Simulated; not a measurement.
# RbLuO2, HSE06: a self-consistent calculation at fixed positions

Program: an electronic-structure code (development build), plane waves with its own PAW datasets. The cell matches entry 1528053 of the Crystallography Open Database, at 0.981 times its volume per atom.

## Input

Lengths are in Å, energies in eV and positions fractional. Keys for the starting density, mixing and convergence are left out.

```yaml
crystal:
  lattice:
    - [3.378072, 0.0, 0.0]
    - [-1.689036, 2.9255, 0.0]
    - [0.0, -1.95033, 6.342161]
  atoms:
    - { symbol: Rb, position: [0.0, 0.0, 0.0] }
    - { symbol: Lu, position: [0.5, 0.0, 0.5] }
    - { symbol: O, position: [0.223, 0.446, 0.669] }
    - { symbol: O, position: [0.777, 0.554, 0.331] }
kpoints:
  mp_grid: { grid: [4, 4, 2], shift: [0, 0, 0] }
magnetization:
  spin_polarized: false
scf:
  occupations: { method: fermi_dirac }
hamiltonian:
  pseudopotentials: { kind: paw }
  xc: hse06
basis:
  ecutwfc: 420
```

## Result

The hybrid ran on the mesh above. Its free energy and density were then corrected to a 6×6×3 mesh, by adding the change that a PBE run showed between the two meshes.

- Free energy: -19142.2547 eV per cell, -4785.5637 eV per atom (its zero depends on the PAW datasets)
- Valence electrons: 46
- k-points at the start of the run: 14
- Spin: not polarised

Electrons near each atom are the smooth valence density's integral over a sphere (radii in Å: Rb 1.40, Lu 1.40, O 0.95). The spheres may overlap, only waves up to 11 Å⁻¹ are summed, and the values aren't ionic charges.

| Atom | Electrons |
|---|---|
| Rb 1 | 7.55 |
| Lu 2 | 23.18 |
| O 3 | 5.76 |
| O 4 | 5.76 |

Long-wave Fourier components of the smooth valence density, as its integral over the cell times exp(-iG·r), in electrons:

| h k l | d, Å | Re | Im |
|---|---|---|---|
| 0 0 1 | 6.342 | -20.9 | 0.00 |
| 0 0 2 | 3.171 | 17.1 | 0.00 |
| 0 1 -1 | 2.892 | -11.3 | 0.00 |
| 1 0 0 | 2.892 | -11.3 | 0.00 |
| 1 -1 0 | 2.892 | -11.3 | 0.00 |
| 0 1 0 | 2.796 | 12.0 | 0.00 |
| 1 0 -1 | 2.796 | 12.0 | 0.00 |
| 1 -1 1 | 2.796 | 12.0 | 0.00 |
| 0 1 -2 | 2.492 | 24.7 | 0.00 |
| 1 0 1 | 2.492 | 24.7 | 0.00 |
| 1 -1 -1 | 2.492 | 24.7 | 0.00 |
| 0 1 1 | 2.319 | -6.28 | 0.00 |
| 1 0 -2 | 2.319 | -6.28 | 0.00 |
| 1 -1 2 | 2.319 | -6.28 | 0.00 |

This state isn't known to be the ground state.
